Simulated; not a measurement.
# Mg2Cr4O8, PBE +U: a self-consistent calculation at fixed positions

Program: an electronic-structure code (development build), plane waves with its own PAW datasets. The cell is a known structure type with other elements put in, then strained and with its atoms displaced. It was generated, and needn't be a real material.

## Input

Lengths are in Å, energies in eV and positions fractional. Keys for the starting density, mixing and convergence are left out.

```yaml
crystal:
  lattice:
    - [-0.012796, 4.045884, 4.177524]
    - [4.290343, -0.159841, 4.324569]
    - [4.171794, 4.074381, -0.041292]
  atoms:
    - { symbol: Mg, position: [0.124619, 0.098451, 0.119191], spin: 0.0 }
    - { symbol: Mg, position: [0.850986, 0.889547, 0.881928], spin: 0.0 }
    - { symbol: Cr, position: [0.512311, 0.495043, 0.494512], spin: 3.0 }
    - { symbol: Cr, position: [0.971815, 0.48898, 0.534546], spin: -3.0 }
    - { symbol: Cr, position: [0.487546, 0.494334, 0.014902], spin: 3.0 }
    - { symbol: Cr, position: [0.511249, 0.992321, 0.494533], spin: -3.0 }
    - { symbol: O, position: [0.212768, 0.284526, 0.304459], spin: 0.0 }
    - { symbol: O, position: [0.325219, 0.715802, 0.744847], spin: 0.0 }
    - { symbol: O, position: [0.271992, 0.246621, 0.720714], spin: 0.0 }
    - { symbol: O, position: [0.704483, 0.311236, 0.750593], spin: 0.0 }
    - { symbol: O, position: [0.702036, 0.240542, 0.286492], spin: 0.0 }
    - { symbol: O, position: [0.753842, 0.729621, 0.72515], spin: 0.0 }
    - { symbol: O, position: [0.289215, 0.709351, 0.248396], spin: 0.0 }
    - { symbol: O, position: [0.738328, 0.741135, 0.301794], spin: 0.0 }
kpoints:
  mp_grid: { grid: [4, 4, 4], shift: [0.0, 0.0, 0.5] }
magnetization:
  spin_polarized: true
scf:
  occupations: { method: fermi_dirac }
hamiltonian:
  pseudopotentials: { kind: paw }
  xc: pbe
  hubbard:
    projectors: all-electron-ortho-atomic
    sites: [{ species: Cr, l: d, u_eff: 3.53 }]
basis:
  ecutwfc: 420
```

## Result

- Free energy: -21898.9370 eV per cell, -1564.2098 eV per atom (its zero depends on the PAW datasets)
- Energy extrapolated to zero smearing: -21898.9370 eV per cell
- Valence electrons: 124
- k-points at the start of the run: 32
- Spin: collinear
- Total spin moment of the cell: about 0.0 μB

Electrons near each atom are the smooth valence density's integral over a sphere (radii in Å: Mg 1.40, Cr 1.40, O 0.95). The spheres may overlap, only waves up to 11 Å⁻¹ are summed, and the values aren't ionic charges. The spin moments are the program's own, from other spheres that don't overlap.

| Atom | Electrons | Spin moment, μB |
|---|---|---|
| Mg 1 | 9.54 | 0.00 |
| Mg 2 | 9.25 | 0.00 |
| Cr 3 | 14.19 | 2.33 |
| Cr 4 | 14.55 | -2.26 |
| Cr 5 | 14.37 | 2.27 |
| Cr 6 | 14.23 | -2.35 |
| O 7 | 5.76 | -0.01 |
| O 8 | 5.81 | -0.01 |
| O 9 | 5.76 | 0.00 |
| O 10 | 5.87 | 0.00 |
| O 11 | 5.82 | 0.00 |
| O 12 | 5.82 | -0.02 |
| O 13 | 5.79 | 0.02 |
| O 14 | 5.82 | -0.01 |

Long-wave Fourier components of the smooth valence density, as its integral over the cell times exp(-iG·r), in electrons:

| h k l | d, Å | Re | Im |
|---|---|---|---|
| 0 1 0 | 5.031 | -16.5 | -0.34 |
| 0 0 1 | 4.847 | -17.4 | 1.13 |
| 1 0 0 | 4.804 | -19.0 | 4.06 |
| 1 1 1 | 4.781 | 19.7 | -0.72 |
| 1 1 0 | 4.268 | 0.65 | -2.30 |
| 0 1 1 | 4.235 | 2.94 | -1.11 |
| 1 0 1 | 4.136 | -0.81 | -3.64 |
| 1 2 1 | 3.042 | -15.2 | -4.93 |
| 0 1 -1 | 3.038 | 14.3 | 4.09 |
| 1 -1 0 | 3.005 | 16.0 | 1.85 |
| 1 0 -1 | 2.971 | 15.3 | -4.66 |
| 1 1 2 | 2.915 | -15.6 | -1.14 |
| 2 1 1 | 2.906 | -15.3 | -1.19 |
| 1 2 0 | 2.622 | -23.0 | 0.84 |

This state isn't known to be the ground state.
